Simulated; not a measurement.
# H2Se4, r2SCAN: a self-consistent calculation at fixed positions

Program: an electronic-structure code (development build), plane waves with its own PAW datasets. The cell is a known structure type with other elements put in, then strained and with its atoms displaced. It was generated, and needn't be a real material.

## Input

Lengths are in Å, energies in eV and positions fractional. Keys for the starting density, mixing and convergence are left out.

```yaml
crystal:
  lattice:
    - [0.012002, 4.17821, -0.006649]
    - [4.237434, -2.077322, 0.05281]
    - [-0.421699, 2.09926, -7.058681]
  atoms:
    - { symbol: H, position: [0.133787, 0.755484, 0.747924] }
    - { symbol: H, position: [0.856575, 0.258177, 0.253875] }
    - { symbol: Se, position: [0.53312, 0.321798, 0.965624] }
    - { symbol: Se, position: [0.1858, 0.186613, 0.515388] }
    - { symbol: Se, position: [0.443368, 0.674572, 0.013423] }
    - { symbol: Se, position: [0.850218, 0.824071, 0.48774] }
kpoints:
  mp_grid: { grid: [5, 4, 3], shift: [0.0, 0.0, 0.0] }
magnetization:
  spin_polarized: false
scf:
  occupations: { method: tetrahedron }
  lower_state_search: "off"
hamiltonian:
  pseudopotentials: { kind: paw }
  xc: r2scan
basis:
  ecutwfc: 500
```

## Result

- Free energy: -21929.9902 eV per cell, -3654.9984 eV per atom (its zero depends on the PAW datasets)
- Valence electrons: 66
- k-points at the start of the run: 31
- Spin: not polarised

Electrons near each atom are the smooth valence density's integral over a sphere (radii in Å: H 0.66, Se 1.40). The spheres may overlap, only waves up to 11 Å⁻¹ are summed, and the values aren't ionic charges.

| Atom | Electrons |
|---|---|
| H 1 | 0.50 |
| H 2 | 0.50 |
| Se 3 | 15.84 |
| Se 4 | 16.60 |
| Se 5 | 15.83 |
| Se 6 | 16.60 |

Long-wave Fourier components of the smooth valence density, as its integral over the cell times exp(-iG·r), in electrons:

| h k l | d, Å | Re | Im |
|---|---|---|---|
| 0 0 1 | 7.050 | -0.29 | 2.19 |
| 0 1 0 | 4.233 | -0.78 | -0.51 |
| 0 1 -1 | 3.750 | -24.5 | 1.00 |
| 1 0 0 | 3.655 | -10.3 | -3.02 |
| 1 -1 1 | 3.645 | -15.2 | 3.23 |
| 1 0 1 | 3.603 | -32.2 | -2.07 |
| 1 -1 0 | 3.582 | 26.8 | -1.72 |
| 0 0 2 | 3.525 | 44.3 | 2.54 |
| 0 1 1 | 3.518 | -16.8 | -0.13 |
| 1 -1 2 | 2.976 | 32.2 | -0.14 |
| 1 0 -1 | 2.976 | -32.9 | 1.07 |
| 1 0 2 | 2.893 | -14.5 | -5.30 |
| 1 -1 -1 | 2.877 | -20.9 | 1.38 |
| 0 1 -2 | 2.810 | -2.43 | 1.57 |

This state isn't known to be the ground state.
